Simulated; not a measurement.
# NiGa, PBE: a self-consistent calculation at fixed positions

Program: an electronic-structure code (development build), plane waves with its own PAW datasets. The cell is a known structure type with other elements put in, then strained and with its atoms displaced. It was generated, and needn't be a real material.

## Input

Lengths are in Å, energies in eV and positions fractional. Keys for the starting density, mixing and convergence are left out.

```yaml
crystal:
  lattice:
    - [-0.041854, 2.741416, 2.641823]
    - [2.543014, 0.031364, 2.568604]
    - [2.62854, 2.753724, -0.054162]
  atoms:
    - { symbol: Ni, position: [0.030026, 0.006796, 0.966012] }
    - { symbol: Ga, position: [0.238532, 0.276344, 0.227715] }
kpoints:
  mp_grid: { grid: [6, 6, 6], shift: [0.0, 0.5, 0.0] }
magnetization:
  spin_polarized: false
scf:
  occupations: { method: fermi_dirac }
  lower_state_search: "off"
hamiltonian:
  pseudopotentials: { kind: paw }
  xc: pbe
basis:
  ecutwfc: 420
```

## Result

- Free energy: -9621.8423 eV per cell, -4810.9212 eV per atom (its zero depends on the PAW datasets)
- Energy extrapolated to zero smearing: -9621.8288 eV per cell
- Valence electrons: 31
- k-points at the start of the run: 108
- Spin: not polarised

Electrons near each atom are the smooth valence density's integral over a sphere (radii in Å: Ni 1.38, Ga 1.40). The spheres may overlap, only waves up to 11 Å⁻¹ are summed, and the values aren't ionic charges.

| Atom | Electrons |
|---|---|
| Ni 1 | 17.75 |
| Ga 2 | 12.31 |

Long-wave Fourier components of the smooth valence density, as its integral over the cell times exp(-iG·r), in electrons:

| h k l | d, Å | Re | Im |
|---|---|---|---|
| 0 0 1 | 3.126 | 14.8 | -6.22 |
| 1 0 0 | 3.107 | 14.2 | -11.8 |
| 1 1 1 | 3.038 | 13.3 | 8.83 |
| 0 1 0 | 2.991 | 12.1 | -9.45 |
| 1 0 1 | 2.732 | 4.59 | -1.52 |
| 1 1 0 | 2.630 | 4.01 | -2.13 |
| 0 1 1 | 2.604 | 4.10 | 2.38 |
| 2 1 1 | 1.902 | 16.5 | -1.27 |
| 1 1 2 | 1.901 | 16.4 | 3.19 |
| 1 0 -1 | 1.897 | 15.9 | -4.39 |
| 0 1 -1 | 1.887 | 16.0 | -4.52 |
| 1 -1 0 | 1.869 | 16.2 | 0.11 |
| 1 2 1 | 1.807 | 15.9 | -1.34 |
| 1 0 2 | 1.646 | 6.46 | 7.52 |

This state isn't known to be the ground state.
